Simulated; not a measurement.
# MnGeIr, PBE: a self-consistent calculation at fixed positions

Program: an electronic-structure code (development build), plane waves with its own PAW datasets. The cell is a known structure type with other elements put in, at an estimated volume. It was generated, and needn't be a real material.

## Input

Lengths are in Å, energies in eV and positions fractional. Keys for the starting density, mixing and convergence are left out.

```yaml
crystal:
  lattice:
    - [0.0, 2.934106, 2.934106]
    - [2.934106, 0.0, 2.934106]
    - [2.934106, 2.934106, 0.0]
  atoms:
    - { symbol: Mn, position: [0.0, 0.0, 0.0] }
    - { symbol: Ge, position: [0.25, 0.25, 0.25] }
    - { symbol: Ir, position: [0.5, 0.5, 0.5] }
kpoints:
  mp_grid: { grid: [5, 5, 5], shift: [0.0, 0.0, 0.0] }
magnetization:
  spin_polarized: false
scf:
  occupations: { method: methfessel_paxton, width: 0.0164 }
  lower_state_search: "off"
hamiltonian:
  pseudopotentials: { kind: paw }
  xc: pbe
basis:
  ecutwfc: 420
```

## Result

- Free energy: -20127.9255 eV per cell, -6709.3085 eV per atom (its zero depends on the PAW datasets)
- Energy extrapolated to zero smearing: -20127.9254 eV per cell
- Valence electrons: 46
- k-points at the start of the run: 10
- Spin: not polarised

Electrons near each atom are the smooth valence density's integral over a sphere (radii in Å: Mn 1.40, Ge 1.40, Ir 1.40). The spheres may overlap, only waves up to 11 Å⁻¹ are summed, and the values aren't ionic charges.

| Atom | Electrons |
|---|---|
| Mn 1 | 14.48 |
| Ge 2 | 13.44 |
| Ir 3 | 16.01 |

Long-wave Fourier components of the smooth valence density, as the integral over the cell of the density times exp(-iG·r), in electrons:

| h k l | d, Å | Re | Im |
|---|---|---|---|
| 0 0 1 | 3.388 | 0.05 | -10.3 |
| 0 1 0 | 3.388 | 0.05 | -10.3 |
| 1 0 0 | 3.388 | 0.05 | -10.3 |
| 1 1 1 | 3.388 | 0.05 | 10.3 |
| 0 1 1 | 2.934 | 10.4 | 0.00 |
| 1 0 1 | 2.934 | 10.4 | 0.00 |
| 1 1 0 | 2.934 | 10.4 | 0.00 |
| 0 1 -1 | 2.075 | 21.3 | 0.00 |
| 1 0 -1 | 2.075 | 21.3 | 0.00 |
| 1 1 2 | 2.075 | 21.3 | 0.00 |
| 1 2 1 | 2.075 | 21.3 | 0.00 |
| 1 -1 0 | 2.075 | 21.3 | 0.00 |
| 2 1 1 | 2.075 | 21.3 | 0.00 |
| 0 1 2 | 1.769 | 2.13 | 6.48 |

This state isn't known to be the ground state. Spin polarisation was switched off, and a magnetic state may lie much lower.
